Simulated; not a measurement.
# Nd2BrP, PBE: a self-consistent calculation at fixed positions

Program: an electronic-structure code (development build), plane waves with its own PAW datasets. The cell is a known structure type with other elements put in, then strained and with its atoms displaced. It was generated, and needn't be a real material.

## Input

Lengths are in Å, energies in eV and positions fractional. Keys for the starting density, mixing and convergence are left out.

```yaml
crystal:
  lattice:
    - [2.111005, 3.665018, 0.001716]
    - [-2.11599, 3.667896, -0.003382]
    - [0.010148, -2.445907, 7.038841]
  atoms:
    - { symbol: Nd, position: [0.235439, 0.293045, 0.721689] }
    - { symbol: Nd, position: [0.808769, 0.713974, 0.271879] }
    - { symbol: Br, position: [0.906041, 0.003009, 0.956171] }
    - { symbol: P, position: [0.555933, 0.39154, 0.46395] }
kpoints:
  mp_grid: { grid: [5, 5, 3], shift: [0.0, 0.0, 0.0] }
magnetization:
  spin_polarized: false
scf:
  occupations: { method: fermi_dirac }
  lower_state_search: "off"
hamiltonian:
  pseudopotentials: { kind: paw }
  xc: pbe
basis:
  ecutwfc: 420
```

## Result

- Free energy: -18202.9033 eV per cell, -4550.7258 eV per atom (its zero depends on the PAW datasets)
- Energy extrapolated to zero smearing: -18202.2889 eV per cell
- Valence electrons: 40
- k-points at the start of the run: 38
- Spin: not polarised

Electrons near each atom are the smooth valence density's integral over a sphere (radii in Å: Nd 1.40, Br 1.40, P 1.39). The spheres may overlap, only waves up to 11 Å⁻¹ are summed, and the values aren't ionic charges.

| Atom | Electrons |
|---|---|
| Nd 1 | 11.60 |
| Nd 2 | 11.60 |
| Br 3 | 6.21 |
| P 4 | 4.64 |

Long-wave Fourier components of the smooth valence density, as its integral over the cell times exp(-iG·r), in electrons:

| h k l | d, Å | Re | Im |
|---|---|---|---|
| 0 0 1 | 7.038 | -2.31 | 0.57 |
| 1 1 -1 | 3.613 | 3.80 | 0.35 |
| 0 1 0 | 3.609 | -2.21 | -1.69 |
| 1 0 0 | 3.607 | 4.33 | 2.50 |
| 0 0 2 | 3.519 | -9.57 | 2.47 |
| 0 1 -1 | 3.464 | -8.55 | 0.64 |
| 1 1 0 | 3.463 | -9.95 | 5.28 |
| 1 0 -1 | 3.456 | -9.76 | 2.23 |
| 1 1 -2 | 3.012 | 16.9 | -2.66 |
| 1 0 1 | 3.010 | 15.8 | 0.48 |
| 0 1 1 | 3.007 | 17.0 | 2.15 |
| 0 1 -2 | 2.771 | 6.92 | -2.06 |
| 1 1 1 | 2.768 | 1.95 | 0.81 |
| 1 0 -2 | 2.763 | 2.38 | 1.01 |

This state isn't known to be the ground state.
